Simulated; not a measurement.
# Cl6Cs2Ti2, r2SCAN: a self-consistent calculation at fixed positions

Program: an electronic-structure code (development build), plane waves with its own PAW datasets. The cell is a known structure type with other elements put in, at an estimated volume. It was generated, and needn't be a real material.

## Input

Lengths are in Å, energies in eV and positions fractional. Keys for the starting density, mixing and convergence are left out.

```yaml
crystal:
  lattice:
    - [3.64725915, 6.31723636, 0.0]
    - [-3.64725915, 6.31723636, 0.0]
    - [0.0, 0.0, 6.08549253]
  atoms:
    - { symbol: Cl, position: [0.1571, 0.1571, 0.25] }
    - { symbol: Cl, position: [0.8429, 0.3142, 0.75] }
    - { symbol: Cl, position: [0.6858, 0.1571, 0.25] }
    - { symbol: Cl, position: [0.8429, 0.8429, 0.75] }
    - { symbol: Cl, position: [0.1571, 0.6858, 0.25] }
    - { symbol: Cl, position: [0.3142, 0.8429, 0.75] }
    - { symbol: Cs, position: [0.6667, 0.6666, 0.25] }
    - { symbol: Cs, position: [0.3334, 0.3333, 0.75] }
    - { symbol: Ti, position: [0.0, 0.0, 0.0] }
    - { symbol: Ti, position: [0.0, 0.0, 0.5] }
kpoints:
  mp_grid: { grid: [3, 3, 3], shift: [0.0, 0.0, 0.0] }
magnetization:
  spin_polarized: false
scf:
  occupations: { method: fermi_dirac }
  lower_state_search: "off"
hamiltonian:
  pseudopotentials: { kind: paw }
  xc: r2scan
basis:
  ecutwfc: 500
```

## Result

- Free energy: -22901.1505 eV per cell, -2290.1150 eV per atom (its zero depends on the PAW datasets)
- Energy extrapolated to zero smearing: -22900.9474 eV per cell
- Valence electrons: 84
- k-points at the start of the run: 8
- Spin: not polarised

Electrons near each atom are the smooth valence density's integral over a sphere (radii in Å: Cl 1.28, Cs 1.40, Ti 1.40). The spheres may overlap, only waves up to 11 Å⁻¹ are summed, and the values aren't ionic charges.

| Atom | Electrons |
|---|---|
| Cl 1 | 6.29 |
| Cl 2 | 6.29 |
| Cl 3 | 6.29 |
| Cl 4 | 6.29 |
| Cl 5 | 6.29 |
| Cl 6 | 6.29 |
| Cs 7 | 6.68 |
| Cs 8 | 6.68 |
| Ti 9 | 10.88 |
| Ti 10 | 10.88 |

Long-wave Fourier components of the smooth valence density, as its integral over the cell times exp(-iG·r), in electrons:

| h k l | d, Å | Re | Im |
|---|---|---|---|
| 1 0 0 | 6.317 | 22.7 | 0.00 |
| 0 1 0 | 6.317 | 22.7 | 0.00 |
| 1 1 0 | 6.317 | 22.7 | 0.00 |
| 0 1 1 | 4.383 | 1.19 | 0.00 |
| 0 1 -1 | 4.383 | -1.19 | 0.00 |
| 1 0 1 | 4.383 | 1.19 | 0.00 |
| 1 0 -1 | 4.383 | -1.19 | 0.00 |
| 1 1 1 | 4.383 | -1.19 | 0.00 |
| 1 1 -1 | 4.383 | 1.19 | 0.00 |
| 1 -1 0 | 3.647 | 16.3 | -0.01 |
| 2 1 0 | 3.647 | 16.3 | 0.00 |
| 1 2 0 | 3.647 | 16.3 | 0.00 |
| 2 0 0 | 3.159 | 0.80 | 0.00 |
| 0 2 0 | 3.159 | 0.80 | 0.00 |

This state isn't known to be the ground state.
